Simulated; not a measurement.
# AmO2, PBE +U: a self-consistent calculation at fixed positions

Program: an electronic-structure code (development build), plane waves with its own PAW datasets. The cell is a known structure type with other elements put in, at an estimated volume. It was generated, and needn't be a real material.

## Input

Lengths are in Å, energies in eV and positions fractional. Keys for the starting density, mixing and convergence are left out.

```yaml
crystal:
  lattice:
    - [0.0, 2.68914174, 2.68914174]
    - [2.68914174, 0.0, 2.68914174]
    - [2.68914174, 2.68914174, 0.0]
  symmetry: { detect: false, time_reversal: true }
  atoms:
    - { symbol: Am, position: [0.0, 0.0, 0.0], spin: 5.0 }
    - { symbol: O, position: [0.25, 0.25, 0.25] }
    - { symbol: O, position: [0.75, 0.75, 0.75] }
kpoints:
  mp_grid: { grid: [6, 6, 6], shift: [0.0, 0.0, 0.0] }
magnetization:
  spin_polarized: true
scf:
  occupations: { method: gaussian, width: 0.0178 }
  lower_state_search: "off"
hamiltonian:
  pseudopotentials: { kind: paw }
  xc: pbe
  hubbard:
    projectors: all-electron-ortho-atomic
    sites: [{ l: f, u_eff: 2.81, site: 0 }]
basis:
  ecutwfc: 420
```

## Result

- Free energy: -16752.1827 eV per cell, -5584.0609 eV per atom (its zero depends on the PAW datasets)
- Energy extrapolated to zero smearing: -16752.1824 eV per cell
- Valence electrons: 29
- k-points at the start of the run: 112
- Spin: collinear
- Total spin moment of the cell: about 5.0 μB

Electrons near each atom are the smooth valence density's integral over a sphere (radii in Å: Am 1.40, O 0.95). The spheres may overlap, only waves up to 11 Å⁻¹ are summed, and the values aren't ionic charges. The spin moments are the program's own, from other spheres that don't overlap.

| Atom | Electrons | Spin moment, μB |
|---|---|---|
| Am 1 | 14.45 | 5.00 |
| O 2 | 5.69 | -0.27 |
| O 3 | 5.69 | -0.27 |

Eigenvalues of the Hubbard occupation matrices (spin up; spin down):

- Am 1 5f: 0.22 0.86 0.86 0.86 0.98 0.98 0.98; 0.02 0.02 0.02 0.03 0.03 0.03 0.10

Long-wave Fourier components of the smooth valence density, as the integral over the cell of the density times exp(-iG·r), in electrons:

| h k l | d, Å | Re | Im |
|---|---|---|---|
| 0 0 1 | 3.105 | 8.92 | 0.00 |
| 0 1 0 | 3.105 | 8.92 | 0.00 |
| 1 0 0 | 3.105 | 8.92 | 0.00 |
| 1 1 1 | 3.105 | 8.92 | 0.00 |
| 0 1 1 | 2.689 | -0.86 | 0.00 |
| 1 0 1 | 2.689 | -0.86 | 0.00 |
| 1 1 0 | 2.689 | -0.86 | 0.00 |
| 0 1 -1 | 1.901 | 9.70 | 0.00 |
| 1 0 -1 | 1.901 | 9.70 | 0.00 |
| 1 1 2 | 1.901 | 9.70 | 0.00 |
| 1 2 1 | 1.901 | 9.70 | 0.00 |
| 1 -1 0 | 1.901 | 9.70 | 0.00 |
| 2 1 1 | 1.901 | 9.70 | 0.00 |
| 0 1 2 | 1.622 | 2.66 | 0.00 |

This state isn't known to be the ground state. An open f shell has many self-consistent states, and a run often ends in a higher one.
